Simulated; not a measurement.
# Ge2Lu2Au2, PBE: a self-consistent calculation at fixed positions

Program: an electronic-structure code (development build), plane waves with its own PAW datasets. The cell is strained, with displaced atoms. It was generated, and needn't be a real material.

## Input

Lengths are in Å, energies in eV and positions fractional. Keys for the starting density, mixing and convergence are left out.

```yaml
crystal:
  lattice:
    - [4.339584, -0.036388, -0.023084]
    - [-2.201305, 3.794034, 0.017021]
    - [-0.037513, 0.010282, 6.960809]
  atoms:
    - { symbol: Ge, position: [0.358709, 0.675361, 0.283723] }
    - { symbol: Ge, position: [0.633047, 0.383123, 0.796992] }
    - { symbol: Lu, position: [0.948146, 0.982853, 0.009086] }
    - { symbol: Lu, position: [0.987468, 0.026742, 0.463401] }
    - { symbol: Au, position: [0.27636, 0.617322, 0.706545] }
    - { symbol: Au, position: [0.66342, 0.299849, 0.179577] }
kpoints:
  mp_grid: { grid: [5, 5, 3], shift: [0.5, 0.5, 0.0] }
magnetization:
  spin_polarized: false
scf:
  occupations: { method: fermi_dirac }
  lower_state_search: "off"
hamiltonian:
  pseudopotentials: { kind: paw }
  xc: pbe
basis:
  ecutwfc: 420
```

## Result

- Free energy: -64356.3533 eV per cell, -10726.0589 eV per atom (its zero depends on the PAW datasets)
- Energy extrapolated to zero smearing: -64356.3339 eV per cell
- Valence electrons: 116
- k-points at the start of the run: 38
- Spin: not polarised

Electrons near each atom are the smooth valence density's integral over a sphere (radii in Å: Ge 1.40, Lu 1.40, Au 1.40). The spheres may overlap, only waves up to 11 Å⁻¹ are summed, and the values aren't ionic charges.

| Atom | Electrons |
|---|---|
| Ge 1 | 13.32 |
| Ge 2 | 13.34 |
| Lu 3 | 23.10 |
| Lu 4 | 22.96 |
| Au 5 | 18.09 |
| Au 6 | 18.22 |

Long-wave Fourier components of the smooth valence density, as the integral over the cell of the density times exp(-iG·r), in electrons:

| h k l | d, Å | Re | Im |
|---|---|---|---|
| 0 0 1 | 6.960 | 4.35 | -5.74 |
| 1 -1 0 | 3.789 | 16.6 | 9.21 |
| 0 1 0 | 3.775 | 10.7 | -2.60 |
| 1 0 0 | 3.735 | 13.8 | 5.50 |
| 0 0 2 | 3.480 | -2.69 | -0.68 |
| 1 -1 -1 | 3.343 | -1.49 | -12.4 |
| 0 1 1 | 3.323 | -3.97 | -19.9 |
| 0 1 -1 | 3.315 | 4.48 | 6.90 |
| 1 -1 1 | 3.313 | 1.02 | -12.4 |
| 1 0 -1 | 3.302 | -10.8 | 17.8 |
| 1 0 1 | 3.281 | 4.18 | 14.8 |
| 1 -1 -2 | 2.577 | 41.8 | -7.09 |
| 0 1 2 | 2.562 | 43.7 | 3.27 |
| 1 0 -2 | 2.556 | 42.2 | 5.38 |

This state isn't known to be the ground state.
